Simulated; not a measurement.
# NaGdS2, PBE: a self-consistent calculation at fixed positions

Program: an electronic-structure code (development build), plane waves with its own PAW datasets. The cell matches entry 4004089 of the Crystallography Open Database, at 0.985 times its volume per atom.

## Input

Lengths are in Å, energies in eV and positions fractional. Keys for the starting density, mixing and convergence are left out.

```yaml
crystal:
  lattice:
    - [3.993024, 0.0, 0.0]
    - [-1.996512, 3.458064, 0.0]
    - [-1.996512, 1.152685, 6.605789]
  atoms:
    - { symbol: Na, position: [0.0, 0.0, 0.0] }
    - { symbol: Gd, position: [0.5, 0.5, 0.5] }
    - { symbol: S, position: [0.24472, 0.75528, 0.73416] }
    - { symbol: S, position: [0.75528, 0.24472, 0.26584] }
kpoints:
  mp_grid: { grid: [5, 5, 3], shift: [0.0, 0.0, 0.0] }
magnetization:
  spin_polarized: false
scf:
  occupations: { method: fermi_dirac }
  lower_state_search: "off"
hamiltonian:
  pseudopotentials: { kind: paw }
  xc: pbe
basis:
  ecutwfc: 420
```

## Result

- Free energy: -12622.7179 eV per cell, -3155.6795 eV per atom (its zero depends on the PAW datasets)
- Energy extrapolated to zero smearing: -12622.3088 eV per cell
- Valence electrons: 39
- k-points at the start of the run: 24
- Spin: not polarised

Electrons near each atom are the smooth valence density's integral over a sphere (radii in Å: Na 1.40, Gd 1.40, S 1.32). The spheres may overlap, only waves up to 11 Å⁻¹ are summed, and the values aren't ionic charges.

| Atom | Electrons |
|---|---|
| Na 1 | 8.28 |
| Gd 2 | 15.82 |
| S 3 | 5.36 |
| S 4 | 5.36 |

Long-wave Fourier components of the smooth valence density, as its integral over the cell times exp(-iG·r), in electrons:

| h k l | d, Å | Re | Im |
|---|---|---|---|
| 0 0 1 | 6.606 | -8.45 | 0.00 |
| 0 1 0 | 3.407 | -4.35 | 0.00 |
| 1 0 0 | 3.407 | -4.35 | 0.00 |
| 1 -1 -1 | 3.407 | -4.35 | 0.00 |
| 0 0 2 | 3.303 | 12.1 | 0.00 |
| 0 1 1 | 3.265 | 12.0 | 0.00 |
| 1 0 -1 | 3.265 | 12.0 | 0.00 |
| 1 -1 0 | 3.265 | 12.0 | 0.00 |
| 0 1 -1 | 2.836 | 21.3 | 0.00 |
| 1 0 1 | 2.836 | 21.3 | 0.00 |
| 1 -1 -2 | 2.836 | 21.3 | 0.00 |
| 1 0 -2 | 2.606 | -2.26 | 0.00 |
| 0 1 2 | 2.606 | -2.26 | 0.00 |
| 1 -1 1 | 2.606 | -2.26 | 0.00 |

This state isn't known to be the ground state.
